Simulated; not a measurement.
# O8Cs4Li2Sn2, PBE: a self-consistent calculation at fixed positions

Program: an electronic-structure code (development build), plane waves with its own PAW datasets. The cell is disordered. It was generated, and needn't be a real material.

## Input

Lengths are in Å, energies in eV and positions fractional. Keys for the starting density, mixing and convergence are left out.

```yaml
crystal:
  lattice:
    - [6.399285, -0.656056, -1.255053]
    - [0.627679, 7.823951, 0.279536]
    - [0.364775, -1.046736, 6.483977]
  atoms:
    - { symbol: O, position: [0.957332, 0.80163, 0.313368] }
    - { symbol: O, position: [0.987754, 0.549945, 0.228953] }
    - { symbol: O, position: [0.793429, 0.401137, 0.552993] }
    - { symbol: O, position: [0.714988, 0.746519, 0.700961] }
    - { symbol: Cs, position: [0.368412, 0.354242, 0.139975] }
    - { symbol: Cs, position: [0.06019, 0.134746, 0.628381] }
    - { symbol: O, position: [0.783781, 0.430029, 0.292746] }
    - { symbol: O, position: [0.13921, 0.064259, 0.214996] }
    - { symbol: Li, position: [0.215249, 0.66004, 0.46502] }
    - { symbol: Li, position: [0.389125, 0.443446, 0.662796] }
    - { symbol: O, position: [0.700527, 0.624268, 0.456505] }
    - { symbol: O, position: [0.887107, 0.976546, 0.161112] }
    - { symbol: Cs, position: [0.109904, 0.741604, 0.925945] }
    - { symbol: Cs, position: [0.534568, 0.937321, 0.360452] }
    - { symbol: Sn, position: [0.5353, 0.943032, 0.857977] }
    - { symbol: Sn, position: [0.740146, 0.449262, 0.877804] }
kpoints:
  mp_grid: { grid: [3, 3, 3], shift: [0.5, 0.0, 0.0] }
magnetization:
  spin_polarized: false
scf:
  occupations: { method: fermi_dirac }
  lower_state_search: "off"
hamiltonian:
  pseudopotentials: { kind: paw }
  xc: pbe
basis:
  ecutwfc: 420
```

## Result

- Free energy: -39658.3156 eV per cell, -2478.6447 eV per atom (its zero depends on the PAW datasets)
- Energy extrapolated to zero smearing: -39658.1540 eV per cell
- Valence electrons: 118
- k-points at the start of the run: 14
- Spin: not polarised

Electrons near each atom are the smooth valence density's integral over a sphere (radii in Å: O 0.95, Cs 1.40, Li 1.40, Sn 1.40). The spheres may overlap, only waves up to 11 Å⁻¹ are summed, and the values aren't ionic charges.

| Atom | Electrons |
|---|---|
| O 1 | 5.33 |
| O 2 | 5.39 |
| O 3 | 5.44 |
| O 4 | 5.47 |
| Cs 5 | 6.74 |
| Cs 6 | 6.71 |
| O 7 | 5.34 |
| O 8 | 5.41 |
| Li 9 | 2.59 |
| Li 10 | 2.54 |
| O 11 | 5.31 |
| O 12 | 5.33 |
| Cs 13 | 6.75 |
| Cs 14 | 6.74 |
| Sn 15 | 12.16 |
| Sn 16 | 12.13 |

Long-wave Fourier components of the smooth valence density, as its integral over the cell times exp(-iG·r), in electrons:

| h k l | d, Å | Re | Im |
|---|---|---|---|
| 0 1 0 | 7.791 | -3.82 | 10.5 |
| 1 0 0 | 6.502 | 5.22 | 23.5 |
| 0 0 1 | 6.482 | 2.77 | -4.01 |
| 0 1 -1 | 5.315 | 5.35 | 0.12 |
| 1 -1 0 | 5.101 | 0.24 | -17.4 |
| 1 0 -1 | 4.902 | 4.01 | 10.4 |
| 1 1 0 | 4.889 | -9.81 | -15.3 |
| 0 1 1 | 4.706 | 3.43 | -2.78 |
| 1 0 1 | 4.332 | -10.9 | -21.2 |
| 1 1 -1 | 4.267 | -10.7 | 12.2 |
| 1 -1 -1 | 4.040 | 0.06 | 3.31 |
| 1 -1 1 | 3.978 | -12.4 | -8.87 |
| 0 2 0 | 3.896 | 20.9 | 15.6 |
| 1 1 1 | 3.619 | 11.9 | 6.21 |

This state isn't known to be the ground state.
